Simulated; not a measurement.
# O8Mo2Hg2, a composed functional: a self-consistent calculation at fixed positions

Program: an electronic-structure code (development build), plane waves with its own PAW datasets. The cell is strained, with displaced atoms. It was generated, and needn't be a real material.

## Input

Lengths are in Å, energies in eV and positions fractional. Keys for the starting density, mixing and convergence are left out.

```yaml
crystal:
  lattice:
    - [-0.046463, 6.182976, 0.065224]
    - [5.347585, -3.134774, -0.197869]
    - [1.983308, -0.066365, -4.773119]
  atoms:
    - { symbol: O, position: [0.182755, 0.18626, 0.971118] }
    - { symbol: O, position: [0.985396, 0.806163, 0.533705] }
    - { symbol: O, position: [0.821275, 0.814828, 0.045807] }
    - { symbol: O, position: [0.996433, 0.182392, 0.490669] }
    - { symbol: O, position: [0.49114, 0.248004, 0.53129] }
    - { symbol: O, position: [0.236994, 0.75824, 0.967478] }
    - { symbol: O, position: [0.50992, 0.759931, 0.464117] }
    - { symbol: O, position: [0.749864, 0.233112, 0.028181] }
    - { symbol: Mo, position: [0.177464, 0.010005, 0.783195] }
    - { symbol: Mo, position: [0.81326, 0.999243, 0.267498] }
    - { symbol: Hg, position: [0.475499, 0.500167, 0.015891] }
    - { symbol: Hg, position: [0.01295, 0.519647, 0.458226] }
kpoints:
  mp_grid: { grid: [4, 4, 4], shift: [0.0, 0.0, 0.5] }
magnetization:
  spin_polarized: false
scf:
  occupations: { method: fermi_dirac, width: 0.0354 }
  lower_state_search: "off"
hamiltonian:
  pseudopotentials: { kind: paw }
  xc: { exchange: { pbe: 0.6, b88: 0.4 }, correlation: pbe }
basis:
  ecutwfc: 420
```

## Result

- Free energy: -42123.1537 eV per cell, -3510.2628 eV per atom (its zero depends on the PAW datasets)
- Energy extrapolated to zero smearing: -42123.1537 eV per cell
- Valence electrons: 116
- k-points at the start of the run: 32
- Spin: not polarised

Electrons near each atom are the smooth valence density's integral over a sphere (radii in Å: O 0.95, Mo 1.40, Hg 1.40). The spheres may overlap, only waves up to 11 Å⁻¹ are summed, and the values aren't ionic charges.

| Atom | Electrons |
|---|---|
| O 1 | 5.98 |
| O 2 | 5.73 |
| O 3 | 5.80 |
| O 4 | 5.84 |
| O 5 | 5.60 |
| O 6 | 5.75 |
| O 7 | 5.76 |
| O 8 | 5.70 |
| Mo 9 | 14.33 |
| Mo 10 | 14.38 |
| Hg 11 | 18.66 |
| Hg 12 | 18.71 |

Long-wave Fourier components of the smooth valence density, as its integral over the cell times exp(-iG·r), in electrons:

| h k l | d, Å | Re | Im |
|---|---|---|---|
| 1 -1 0 | 5.228 | 14.2 | 2.19 |
| 1 0 0 | 5.200 | 14.1 | -2.94 |
| 0 1 0 | 4.853 | -1.79 | 1.58 |
| 0 0 1 | 4.708 | 1.22 | -5.67 |
| 0 1 1 | 4.407 | 3.22 | 3.22 |
| 1 -1 -1 | 4.008 | 4.95 | -3.10 |
| 1 0 1 | 3.908 | -3.61 | -5.62 |
| 1 0 -1 | 3.183 | -38.3 | -2.81 |
| 1 -1 1 | 3.144 | 38.7 | 2.58 |
| 2 -1 0 | 3.091 | -28.8 | -4.09 |
| 1 -2 -1 | 3.006 | -35.5 | -4.80 |
| 1 1 1 | 2.952 | 37.8 | 0.10 |
| 1 -2 0 | 2.874 | 10.9 | 1.22 |
| 1 1 0 | 2.860 | 10.5 | 5.26 |

This state isn't known to be the ground state.
